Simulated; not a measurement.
# NaCd4As3, a composed functional: a self-consistent calculation at fixed positions

Program: an electronic-structure code (development build), plane waves with its own PAW datasets. The cell is strained, with displaced atoms. It was generated, and needn't be a real material.

## Input

Lengths are in Å, energies in eV and positions fractional. Keys for the starting density, mixing and convergence are left out.

```yaml
crystal:
  lattice:
    - [2.236111, 4.026278, 0.013739]
    - [-2.256516, 4.038059, 0.041143]
    - [-0.062265, -2.608254, 11.399763]
  atoms:
    - { symbol: Na, position: [0.491517, 0.573511, 0.514719] }
    - { symbol: Cd, position: [0.116446, 0.082691, 0.290839] }
    - { symbol: Cd, position: [0.894211, 0.926697, 0.726757] }
    - { symbol: Cd, position: [0.316686, 0.285678, 0.905613] }
    - { symbol: Cd, position: [0.701869, 0.783858, 0.124805] }
    - { symbol: As, position: [0.170063, 0.232278, 0.641671] }
    - { symbol: As, position: [0.750449, 0.789737, 0.344529] }
    - { symbol: As, position: [0.00061, 0.017789, 0.018734] }
kpoints:
  mp_grid: { grid: [5, 5, 2], shift: [0.5, 0.5, 0.5] }
magnetization:
  spin_polarized: false
scf:
  occupations: { method: fermi_dirac }
  lower_state_search: "off"
hamiltonian:
  pseudopotentials: { kind: paw }
  xc:
    exchange: { pbe: { weight: 1.0, kappa: 0.596, mu: 0.1973 } }
    correlation: pbe
basis:
  ecutwfc: 420
```

## Result

- Free energy: -48937.5354 eV per cell, -6117.1919 eV per atom (its zero depends on the PAW datasets)
- Energy extrapolated to zero smearing: -48937.5286 eV per cell
- Valence electrons: 134
- k-points at the start of the run: 25
- Spin: not polarised

Electrons near each atom are the smooth valence density's integral over a sphere (radii in Å: Na 1.40, Cd 1.40, As 1.40). The spheres may overlap, only waves up to 11 Å⁻¹ are summed, and the values aren't ionic charges.

| Atom | Electrons |
|---|---|
| Na 1 | 8.26 |
| Cd 2 | 18.75 |
| Cd 3 | 18.64 |
| Cd 4 | 18.58 |
| Cd 5 | 18.74 |
| As 6 | 13.92 |
| As 7 | 14.09 |
| As 8 | 13.92 |

Long-wave Fourier components of the smooth valence density, as its integral over the cell times exp(-iG·r), in electrons:

| h k l | d, Å | Re | Im |
|---|---|---|---|
| 0 0 1 | 11.417 | 10.5 | -4.06 |
| 0 0 2 | 5.708 | -12.6 | -2.97 |
| 1 1 -1 | 3.998 | 20.6 | 5.57 |
| 1 1 0 | 3.937 | -19.0 | -0.88 |
| 0 1 0 | 3.915 | 36.5 | 0.92 |
| 1 0 0 | 3.889 | 22.8 | 0.91 |
| 1 0 -1 | 3.821 | -14.3 | -2.72 |
| 0 1 -1 | 3.819 | -13.2 | 2.42 |
| 0 0 3 | 3.805 | 28.7 | 2.08 |
| 1 1 -2 | 3.628 | 17.0 | -0.24 |
| 0 1 1 | 3.598 | 31.2 | -10.9 |
| 1 0 1 | 3.556 | 17.8 | 2.99 |
| 1 1 1 | 3.496 | -31.2 | 18.7 |
| 1 0 -2 | 3.405 | -33.9 | -2.08 |

This state isn't known to be the ground state.
